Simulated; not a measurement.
# TlS2Cr, a composed functional: a self-consistent calculation at fixed positions

Program: an electronic-structure code (development build), plane waves with its own PAW datasets. The cell matches entry 1530653 of the Crystallography Open Database, at 0.973 times its volume per atom.

## Input

Lengths are in Å, energies in eV and positions fractional. Keys for the starting density, mixing and convergence are left out.

```yaml
crystal:
  lattice:
    - [3.505585, 0.0, 0.0]
    - [-1.752792, 3.035928, 0.0]
    - [-1.752792, 1.011973, 7.239726]
  atoms:
    - { symbol: Tl, position: [0.1667, 0.8333, 0.5001] }
    - { symbol: S, position: [0.39, 0.61, 0.17] }
    - { symbol: Cr, position: [0.0, 0.0, 0.0] }
    - { symbol: S, position: [0.61, 0.39, 0.83] }
kpoints:
  mp_grid: { grid: [4, 4, 2], shift: [0, 0, 0] }
magnetization:
  spin_polarized: false
scf:
  occupations: { method: cold, width: 0.0112 }
hamiltonian:
  pseudopotentials: { kind: paw }
  xc: { exchange: pbe, correlation: pbe, exx: { coeff: 0.089 } }
basis:
  ecutwfc: 420
```

## Result

The hybrid ran on the mesh above. Its free energy and density were then corrected to a 6×6×3 mesh, by adding the change that a PBE run showed between the two meshes.

- Free energy: -16626.9277 eV per cell, -4156.7319 eV per atom (its zero depends on the PAW datasets)
- Valence electrons: 39
- k-points at the start of the run: 14
- Spin: not polarised

Electrons near each atom are the smooth valence density's integral over a sphere (radii in Å: Tl 1.40, S 1.32, Cr 1.40). The spheres may overlap, only waves up to 11 Å⁻¹ are summed, and the values aren't ionic charges.

| Atom | Electrons |
|---|---|
| Tl 1 | 11.19 |
| S 2 | 5.43 |
| Cr 3 | 13.61 |
| S 4 | 5.44 |

Long-wave Fourier components of the smooth valence density, as its integral over the cell times exp(-iG·r), in electrons:

| h k l | d, Å | Re | Im |
|---|---|---|---|
| 0 0 1 | 7.240 | 6.53 | 0.01 |
| 0 0 2 | 3.620 | 14.9 | -0.02 |
| 0 1 0 | 3.007 | 8.76 | 6.01 |
| 1 0 0 | 3.007 | 8.76 | -6.01 |
| 1 -1 -1 | 3.007 | 8.75 | 6.01 |
| 0 1 1 | 2.924 | 6.81 | -5.84 |
| 1 -1 0 | 2.924 | 6.77 | -5.84 |
| 1 0 -1 | 2.924 | 6.81 | 5.84 |
| 0 1 -1 | 2.650 | 1.74 | -5.21 |
| 1 0 1 | 2.650 | 1.74 | 5.21 |
| 1 -1 -2 | 2.650 | 1.76 | -5.20 |
| 0 1 2 | 2.488 | 14.2 | 4.78 |
| 1 0 -2 | 2.488 | 14.2 | -4.78 |
| 1 -1 1 | 2.488 | 14.1 | 4.78 |

This state isn't known to be the ground state.
